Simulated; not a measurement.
# Sr16O16, r2SCAN +U: a self-consistent calculation at fixed positions

Program: an electronic-structure code (development build), plane waves with its own PAW datasets. The cell is a crystal's, with a point defect. It was generated, and needn't be a real material.

## Input

Lengths are in Å, energies in eV and positions fractional. Keys for the starting density, mixing and convergence are left out.

```yaml
crystal:
  lattice:
    - [-5.17144879, 5.17144879, 5.17144879]
    - [5.17144879, -5.17144879, 5.17144879]
    - [5.17144879, 5.17144879, -5.17144879]
  atoms:
    - { symbol: Sr, position: [0.991050852, 0.991050852, 0.0] }
    - { symbol: Sr, position: [0.991050852, 0.25, 0.741050852] }
    - { symbol: Sr, position: [0.0, 0.5, 0.5] }
    - { symbol: Sr, position: [0.0, 0.75, 0.25] }
    - { symbol: Sr, position: [0.25, 0.991050852, 0.741050852] }
    - { symbol: Sr, position: [0.25, 0.25, 0.5] }
    - { symbol: Sr, position: [0.25, 0.508949148, 0.258949148] }
    - { symbol: Sr, position: [0.25, 0.75, 0.0] }
    - { symbol: Sr, position: [0.5, 0.0, 0.5] }
    - { symbol: Sr, position: [0.508949148, 0.25, 0.258949148] }
    - { symbol: Sr, position: [0.508949148, 0.508949148, 0.0] }
    - { symbol: Sr, position: [0.5, 0.75, 0.75] }
    - { symbol: Sr, position: [0.75, 0.0, 0.25] }
    - { symbol: Sr, position: [0.75, 0.25, 0.0] }
    - { symbol: Sr, position: [0.75, 0.5, 0.75] }
    - { symbol: Sr, position: [0.75, 0.75, 0.5] }
    - { symbol: O, position: [0.5, 0.5, 0.5] }
    - { symbol: O, position: [0.5, 0.75, 0.25] }
    - { symbol: O, position: [0.5, 0.0, 0.0] }
    - { symbol: O, position: [0.5, 0.25, 0.75] }
    - { symbol: O, position: [0.75, 0.5, 0.25] }
    - { symbol: O, position: [0.75, 0.75, 0.0] }
    - { symbol: O, position: [0.75, 0.0, 0.75] }
    - { symbol: O, position: [0.75, 0.25, 0.5] }
    - { symbol: O, position: [0.0, 0.5, 0.0] }
    - { symbol: O, position: [0.0, 0.75, 0.75] }
    - { symbol: O, position: [0.0, 0.0, 0.5] }
    - { symbol: O, position: [0.0, 0.25, 0.25] }
    - { symbol: O, position: [0.25, 0.5, 0.75] }
    - { symbol: O, position: [0.25, 0.75, 0.5] }
    - { symbol: O, position: [0.25, 0.0, 0.25] }
    - { symbol: O, position: [0.25, 0.25, 0.0], spin: 1.0 }
kpoints:
  mp_grid: { grid: [3, 3, 3], shift: [0.0, 0.0, 0.0] }
magnetization:
  spin_polarized: true
scf:
  occupations: { method: fermi_dirac, width: 0.0682 }
hamiltonian:
  pseudopotentials: { kind: paw }
  xc: r2scan
  hubbard:
    projectors: all-electron-ortho-atomic
    sites: [{ species: O, l: p, u_eff: 5.28 }]
basis:
  ecutwfc: 500
total_charge: 1
```

## Result

- Free energy: -66021.6961 eV per cell, -2063.1780 eV per atom (its zero depends on the PAW datasets)
- Energy extrapolated to zero smearing: -66021.6961 eV per cell
- Valence electrons: 255
- k-points at the start of the run: 14 (the crystal's symmetry wasn't imposed)
- Spin: collinear

Electrons near each atom are the smooth valence density's integral over a sphere (radii in Å: Sr 1.40, O 0.95). The spheres may overlap, only waves up to 11 Å⁻¹ are summed, and the values aren't ionic charges. The spin moments are the program's own, from other spheres that don't overlap.

| Atom | Electrons | Spin moment, μB |
|---|---|---|
| Sr 1 | 8.08 | 0.01 |
| Sr 2 | 8.08 | 0.00 |
| Sr 3 | 8.08 | 0.00 |
| Sr 4 | 8.08 | 0.00 |
| Sr 5 | 8.08 | 0.00 |
| Sr 6 | 8.08 | 0.00 |
| Sr 7 | 8.08 | 0.00 |
| Sr 8 | 8.08 | 0.00 |
| Sr 9 | 8.08 | 0.00 |
| Sr 10 | 8.08 | 0.00 |
| Sr 11 | 8.08 | 0.01 |
| Sr 12 | 8.08 | 0.00 |
| Sr 13 | 8.08 | 0.00 |
| Sr 14 | 8.08 | 0.00 |
| Sr 15 | 8.08 | 0.00 |
| Sr 16 | 8.08 | 0.00 |
| O 17 | 5.72 | 0.00 |
| O 18 | 5.72 | 0.00 |
| O 19 | 5.72 | 0.00 |
| O 20 | 5.72 | 0.00 |
| O 21 | 5.72 | 0.00 |
| O 22 | 5.74 | 0.01 |
| O 23 | 5.72 | 0.00 |
| O 24 | 5.74 | 0.00 |
| O 25 | 5.72 | 0.00 |
| O 26 | 5.72 | 0.00 |
| O 27 | 5.72 | 0.00 |
| O 28 | 5.72 | 0.00 |
| O 29 | 5.72 | 0.00 |
| O 30 | 5.74 | 0.00 |
| O 31 | 5.72 | 0.00 |
| O 32 | 5.47 | 0.91 |

Long-wave Fourier components of the smooth valence density, as its integral over the cell times exp(-iG·r), in electrons:

| h k l | d, Å | Re | Im |
|---|---|---|---|
| 0 0 1 | 7.314 | -2.21 | 0.00 |
| 0 1 0 | 7.314 | 0.00 | 2.16 |
| 0 1 -1 | 7.314 | 0.00 | 2.16 |
| 1 0 0 | 7.314 | 0.00 | 2.16 |
| 1 0 -1 | 7.314 | 0.00 | 2.16 |
| 1 -1 0 | 7.314 | -2.21 | 0.00 |
| 1 1 -1 | 5.171 | 0.29 | 0.00 |
| 1 -1 1 | 5.171 | -0.44 | 0.00 |
| 1 -1 -1 | 5.171 | -0.44 | 0.00 |
| 0 1 1 | 4.223 | 0.00 | 1.72 |
| 0 1 -2 | 4.223 | 0.00 | 1.72 |
| 0 2 -1 | 4.223 | 1.65 | 0.00 |
| 1 0 1 | 4.223 | 0.00 | 1.72 |
| 1 0 -2 | 4.223 | 0.00 | 1.72 |

This state isn't known to be the ground state.
